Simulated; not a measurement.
# Na2Tl4Ba2S8, a composed functional: a self-consistent calculation at fixed positions

Program: an electronic-structure code (development build), plane waves with its own PAW datasets. The cell is a slab in vacuum. It was generated, and needn't be a real material.

## Input

Lengths are in Å, energies in eV and positions fractional. Keys for the starting density, mixing and convergence are left out.

```yaml
crystal:
  lattice:
    - [8.472843, 0.0, 0.0]
    - [-4.002215, -12.354165, 0.0]
    - [0.0, 0.0, 20.00939285]
  atoms:
    - { symbol: Na, position: [0.585361, 0.900418, 0.44911586] }
    - { symbol: Na, position: [0.185519, 0.641422, 0.54585883] }
    - { symbol: Tl, position: [0.466502, 0.163183, 0.55270111] }
    - { symbol: Tl, position: [0.961754, 0.165432, 0.55895321] }
    - { symbol: Tl, position: [0.2971, 0.375702, 0.43321638] }
    - { symbol: Tl, position: [0.808953, 0.404409, 0.43278668] }
    - { symbol: Ba, position: [0.079233, 0.886852, 0.44241231] }
    - { symbol: Ba, position: [0.692463, 0.656705, 0.56643798] }
    - { symbol: S, position: [0.151737, 0.110917, 0.42933027] }
    - { symbol: S, position: [0.949958, 0.692353, 0.44861738] }
    - { symbol: S, position: [0.633857, 0.457857, 0.5719118] }
    - { symbol: S, position: [0.822486, 0.891154, 0.5452234] }
    - { symbol: S, position: [0.293396, 0.919325, 0.5446344] }
    - { symbol: S, position: [0.052584, 0.401342, 0.5751995] }
    - { symbol: S, position: [0.488995, 0.641807, 0.46015755] }
    - { symbol: S, position: [0.735345, 0.129936, 0.4248005] }
kpoints:
  mp_grid: { grid: [3, 2, 1], shift: [0.0, 0.0, 0.0] }
magnetization:
  spin_polarized: false
scf:
  occupations: { method: fermi_dirac }
  lower_state_search: "off"
hamiltonian:
  pseudopotentials: { kind: paw }
  xc: { exchange: pbe, correlation: lda }
efield:
  axis: 3
  dipole_correction: true
basis:
  ecutwfc: 420
```

## Result

- Free energy: -68539.9736 eV per cell, -4283.7484 eV per atom (its zero depends on the PAW datasets)
- Energy extrapolated to zero smearing: -68539.6148 eV per cell
- Valence electrons: 138
- k-points at the start of the run: 4
- Spin: not polarised

Electrons near each atom are the smooth valence density's integral over a sphere (radii in Å: Na 1.40, Tl 1.40, Ba 1.40, S 1.32). The spheres may overlap, only waves up to 11 Å⁻¹ are summed, and the values aren't ionic charges.

| Atom | Electrons |
|---|---|
| Na 1 | 8.18 |
| Na 2 | 8.14 |
| Tl 3 | 11.10 |
| Tl 4 | 11.11 |
| Tl 5 | 11.08 |
| Tl 6 | 11.09 |
| Ba 7 | 7.60 |
| Ba 8 | 7.55 |
| S 9 | 5.07 |
| S 10 | 5.31 |
| S 11 | 5.20 |
| S 12 | 5.13 |
| S 13 | 5.18 |
| S 14 | 5.01 |
| S 15 | 5.17 |
| S 16 | 4.99 |

Long-wave Fourier components of the smooth valence density, as its integral over the cell times exp(-iG·r), in electrons:

| h k l | d, Å | Re | Im |
|---|---|---|---|
| 0 0 1 | 20.009 | -126 | -1.41 |
| 0 1 0 | 12.354 | -0.82 | -7.93 |
| 0 1 1 | 10.512 | -0.56 | 5.76 |
| 0 1 -1 | 10.512 | 0.65 | 6.25 |
| 0 0 2 | 10.005 | 94.1 | 2.16 |
| 1 0 0 | 8.060 | 6.10 | 4.76 |
| 1 -1 0 | 7.967 | 4.00 | -1.45 |
| 0 1 2 | 7.775 | 2.47 | -1.21 |
| 0 1 -2 | 7.775 | 1.34 | -0.82 |
| 1 0 1 | 7.477 | -6.12 | -4.60 |
| 1 0 -1 | 7.477 | -4.08 | -3.04 |
| 1 -1 1 | 7.402 | -3.45 | 0.80 |
| 1 -1 -1 | 7.402 | -3.08 | 1.62 |
| 0 0 3 | 6.670 | -51.5 | -1.85 |

This state isn't known to be the ground state.
